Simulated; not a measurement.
# Ca4C7, r2SCAN: a self-consistent calculation at fixed positions

Program: an electronic-structure code (development build), plane waves with its own PAW datasets. The cell is a crystal's, with a point defect. It was generated, and needn't be a real material.

## Input

Lengths are in Å, energies in eV and positions fractional. Keys for the starting density, mixing and convergence are left out.

```yaml
crystal:
  lattice:
    - [5.907416, 0.024865, -0.010595]
    - [0.024865, 5.851063, 0.021864]
    - [-0.010595, 0.021864, 5.900764]
  atoms:
    - { symbol: Ca, position: [0.259257, 0.255836, 0.263179] }
    - { symbol: Ca, position: [0.754933, 0.752755, 0.242375] }
    - { symbol: Ca, position: [0.263273, 0.74735, 0.769611] }
    - { symbol: Ca, position: [0.736177, 0.2424, 0.744558] }
    - { symbol: C, position: [0.924378, 0.906912, 0.913612] }
    - { symbol: C, position: [0.096943, 0.108303, 0.895976] }
    - { symbol: C, position: [0.895105, 0.099932, 0.10545] }
    - { symbol: C, position: [0.092623, 0.895171, 0.084311] }
    - { symbol: C, position: [0.426836, 0.398243, 0.595672] }
    - { symbol: C, position: [0.599856, 0.392358, 0.398703] }
    - { symbol: C, position: [0.416677, 0.59861, 0.390845] }
kpoints:
  mp_grid: { grid: [3, 3, 3], shift: [0.5, 0.0, 0.5] }
magnetization:
  spin_polarized: false
scf:
  occupations: { method: fermi_dirac }
hamiltonian:
  pseudopotentials: { kind: paw }
  xc: r2scan
total_charge: 2
basis:
  ecutwfc: 500
```

## Result

- Free energy: -9050.0956 eV per cell, -822.7360 eV per atom (its zero depends on the PAW datasets)
- Energy extrapolated to zero smearing: -9050.0888 eV per cell
- Valence electrons: 66
- k-points at the start of the run: 14
- Spin: not polarised

Electrons near each atom are the smooth valence density's integral over a sphere (radii in Å: Ca 1.40, C 1.06). The spheres may overlap, only waves up to 11 Å⁻¹ are summed, and the values aren't ionic charges.

| Atom | Electrons |
|---|---|
| Ca 1 | 8.52 |
| Ca 2 | 8.56 |
| Ca 3 | 8.50 |
| Ca 4 | 8.58 |
| C 5 | 4.47 |
| C 6 | 3.99 |
| C 7 | 3.95 |
| C 8 | 4.31 |
| C 9 | 3.89 |
| C 10 | 3.93 |
| C 11 | 3.75 |

Long-wave Fourier components of the smooth valence density, as its integral over the cell times exp(-iG·r), in electrons:

| h k l | d, Å | Re | Im |
|---|---|---|---|
| 1 0 0 | 5.907 | 1.32 | -1.42 |
| 0 0 1 | 5.901 | 3.83 | -2.36 |
| 0 1 0 | 5.851 | 3.19 | -2.48 |
| 1 0 -1 | 4.182 | 13.2 | -0.25 |
| 1 1 0 | 4.175 | 16.1 | 4.13 |
| 0 1 1 | 4.170 | 15.4 | 5.72 |
| 1 0 1 | 4.167 | 16.4 | 1.24 |
| 1 -1 0 | 4.139 | 12.9 | -0.60 |
| 0 1 -1 | 4.139 | 12.6 | 1.87 |
| 1 1 1 | 3.412 | 0.61 | 18.1 |
| 1 1 -1 | 3.404 | 2.14 | -21.4 |
| 1 -1 -1 | 3.401 | 1.32 | 22.1 |
| 1 -1 1 | 3.376 | 1.34 | -21.2 |
| 2 0 0 | 2.954 | -15.9 | 2.48 |

This state isn't known to be the ground state.
